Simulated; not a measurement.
# Li2S2O10F2Eu12Sn4, PBEsol: a self-consistent calculation at fixed positions

Program: an electronic-structure code (development build), plane waves with its own PAW datasets. The cell is a stack of two films. It was generated, and needn't be a real material.

## Input

Lengths are in Å, energies in eV and positions fractional. Keys for the starting density, mixing and convergence are left out.

```yaml
crystal:
  lattice:
    - [4.847059, -0.08669, 0.038555]
    - [0.093092, -5.312317, 0.16034]
    - [0.198878, -0.770207, 26.12655]
  atoms:
    - { symbol: Li, position: [0.057436, 0.743168, 0.03959] }
    - { symbol: Li, position: [0.057958, 0.202783, 0.182201] }
    - { symbol: S, position: [0.783712, 0.230475, 0.06326] }
    - { symbol: S, position: [0.344738, 0.694877, 0.165162] }
    - { symbol: O, position: [0.841835, 0.200504, 0.126631] }
    - { symbol: O, position: [0.266273, 0.465278, 0.181945] }
    - { symbol: O, position: [0.306207, 0.733523, 0.112147] }
    - { symbol: O, position: [0.830789, 0.468464, 0.050444] }
    - { symbol: F, position: [0.445043, 0.222194, 0.061515] }
    - { symbol: F, position: [0.636274, 0.713329, 0.170239] }
    - { symbol: O, position: [0.890486, 0.061315, 0.027652] }
    - { symbol: O, position: [0.225959, 0.888386, 0.203355] }
    - { symbol: Eu, position: [0.17576, 0.869729, 0.378674] }
    - { symbol: Eu, position: [0.169923, 0.885237, 0.558039] }
    - { symbol: Eu, position: [0.154127, 0.892003, 0.751594] }
    - { symbol: Eu, position: [0.190471, 0.883583, 0.934936] }
    - { symbol: Eu, position: [0.689612, 0.381112, 0.380755] }
    - { symbol: Eu, position: [0.672939, 0.395623, 0.564727] }
    - { symbol: Eu, position: [0.693286, 0.389888, 0.752256] }
    - { symbol: Eu, position: [0.681677, 0.392802, 0.932596] }
    - { symbol: Eu, position: [0.176712, 0.416375, 0.2898] }
    - { symbol: Eu, position: [0.161692, 0.395352, 0.471197] }
    - { symbol: Eu, position: [0.197487, 0.376384, 0.657516] }
    - { symbol: Eu, position: [0.169381, 0.404174, 0.844979] }
    - { symbol: Sn, position: [0.68382, 0.88344, 0.290503] }
    - { symbol: Sn, position: [0.681069, 0.877497, 0.476944] }
    - { symbol: Sn, position: [0.686127, 0.907641, 0.65679] }
    - { symbol: Sn, position: [0.695228, 0.864486, 0.843906] }
    - { symbol: O, position: [0.192784, 0.402791, 0.370702] }
    - { symbol: O, position: [0.182036, 0.380571, 0.561105] }
    - { symbol: O, position: [0.194346, 0.371088, 0.749052] }
    - { symbol: O, position: [0.181907, 0.389063, 0.936764] }
kpoints:
  mp_grid: { grid: [4, 4, 1], shift: [0.0, 0.5, 0.0] }
magnetization:
  spin_polarized: false
scf:
  occupations: { method: gaussian, width: 0.015 }
  lower_state_search: "off"
hamiltonian:
  pseudopotentials: { kind: paw }
  xc: pbesol
basis:
  ecutwfc: 420
```

## Result

- Free energy: -137087.7970 eV per cell, -4283.9937 eV per atom (its zero depends on the PAW datasets)
- Energy extrapolated to zero smearing: -137087.7642 eV per cell
- Valence electrons: 352
- k-points at the start of the run: 8
- Spin: not polarised

Electrons near each atom are the smooth valence density's integral over a sphere (radii in Å: Li 1.40, S 1.32, O 0.95, F 0.96, Eu 1.40, Sn 1.40). The spheres may overlap, only waves up to 11 Å⁻¹ are summed, and the values aren't ionic charges.

| Atom | Electrons |
|---|---|
| Li 1 | 3.30 |
| Li 2 | 4.05 |
| S 3 | 9.96 |
| S 4 | 11.43 |
| O 5 | 5.65 |
| O 6 | 6.19 |
| O 7 | 6.02 |
| O 8 | 6.19 |
| F 9 | 6.74 |
| F 10 | 6.96 |
| O 11 | 6.00 |
| O 12 | 5.80 |
| Eu 13 | 14.77 |
| Eu 14 | 14.78 |
| Eu 15 | 14.77 |
| Eu 16 | 14.78 |
| Eu 17 | 14.83 |
| Eu 18 | 14.83 |
| Eu 19 | 14.82 |
| Eu 20 | 14.82 |
| Eu 21 | 14.87 |
| Eu 22 | 14.85 |
| Eu 23 | 14.81 |
| Eu 24 | 14.85 |
| Sn 25 | 12.21 |
| Sn 26 | 12.27 |
| Sn 27 | 12.23 |
| Sn 28 | 12.27 |
| O 29 | 5.65 |
| O 30 | 5.60 |
| O 31 | 5.60 |
| O 32 | 5.57 |

Long-wave Fourier components of the smooth valence density, as its integral over the cell times exp(-iG·r), in electrons:

| h k l | d, Å | Re | Im |
|---|---|---|---|
| 0 0 1 | 26.089 | -19.5 | 17.6 |
| 0 0 2 | 13.045 | 1.34 | 17.0 |
| 0 0 3 | 8.697 | -1.80 | -0.57 |
| 0 0 4 | 6.522 | -12.1 | -4.68 |
| 0 1 0 | 5.303 | -28.6 | -14.9 |
| 0 1 1 | 5.258 | 16.8 | -2.73 |
| 0 0 5 | 5.218 | -10.9 | 34.4 |
| 0 1 -1 | 5.138 | -7.91 | 0.03 |
| 0 1 2 | 5.017 | 1.13 | -20.8 |
| 1 0 0 | 4.844 | 18.8 | -25.4 |
| 0 1 -2 | 4.814 | 2.99 | -3.98 |
| 1 0 1 | 4.775 | -4.52 | 15.3 |
| 1 0 -1 | 4.751 | 1.53 | 2.81 |
| 0 1 3 | 4.652 | -7.30 | -20.1 |

This state isn't known to be the ground state.
